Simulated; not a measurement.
# N3Ni2Na2, r2SCAN: a self-consistent calculation at fixed positions

Program: an electronic-structure code (development build), plane waves with its own PAW datasets. The cell is a crystal's, with a point defect. It was generated, and needn't be a real material.

## Input

Lengths are in Å, energies in eV and positions fractional. Keys for the starting density, mixing and convergence are left out.

```yaml
crystal:
  lattice:
    - [2.608957, 4.199692, -0.004769]
    - [2.601721, -1.395402, -0.008229]
    - [-0.678365, -1.402836, -5.108743]
  atoms:
    - { symbol: "N", position: [0.258282, 0.495236, 0.207346] }
    - { symbol: "N", position: [0.72838, 0.042806, 0.208315] }
    - { symbol: "N", position: [0.754209, 0.47571, 0.800918] }
    - { symbol: Ni, position: [0.995602, 0.989786, 0.006617] }
    - { symbol: Ni, position: [0.497249, 0.501427, 0.008178] }
    - { symbol: Na, position: [0.507197, 0.015846, 0.498236] }
    - { symbol: Na, position: [0.001948, 0.515051, 0.497468] }
kpoints:
  mp_grid: { grid: [4, 6, 4], shift: [0.0, 0.5, 0.0] }
magnetization:
  spin_polarized: false
scf:
  occupations: { method: fermi_dirac }
  lower_state_search: "off"
hamiltonian:
  pseudopotentials: { kind: paw }
  xc: r2scan
basis:
  ecutwfc: 500
```

## Result

- Free energy: -15819.8100 eV per cell, -2259.9729 eV per atom (its zero depends on the PAW datasets)
- Energy extrapolated to zero smearing: -15819.7698 eV per cell
- Valence electrons: 69
- k-points at the start of the run: 48
- Spin: not polarised

Electrons near each atom are the smooth valence density's integral over a sphere (radii in Å: N 1.02, Ni 1.38, Na 1.40). The spheres may overlap, only waves up to 11 Å⁻¹ are summed, and the values aren't ionic charges.

| Atom | Electrons |
|---|---|
| N 1 | 4.86 |
| N 2 | 4.80 |
| N 3 | 4.82 |
| Ni 4 | 18.23 |
| Ni 5 | 18.54 |
| Na 6 | 8.89 |
| Na 7 | 8.65 |

Long-wave Fourier components of the smooth valence density, as its integral over the cell times exp(-iG·r), in electrons:

| h k l | d, Å | Re | Im |
|---|---|---|---|
| 0 0 1 | 5.110 | 20.0 | -6.09 |
| 1 0 0 | 4.721 | -0.75 | 4.77 |
| 1 0 -1 | 4.115 | 3.95 | 0.16 |
| 1 0 1 | 3.053 | -3.54 | 1.66 |
| 0 1 0 | 2.945 | -3.58 | -0.58 |
| 0 1 1 | 2.591 | -1.29 | -1.98 |
| 1 0 -2 | 2.583 | 2.12 | -2.69 |
| 1 1 0 | 2.582 | 13.3 | 5.82 |
| 0 0 2 | 2.555 | 29.6 | -3.03 |
| 0 1 -1 | 2.514 | -0.56 | 3.04 |
| 1 1 -1 | 2.434 | 28.3 | 1.30 |
| 2 0 -1 | 2.429 | 10.3 | 0.33 |
| 1 -1 0 | 2.422 | 10.7 | 1.64 |
| 2 0 0 | 2.361 | 27.7 | 0.15 |

This state isn't known to be the ground state.
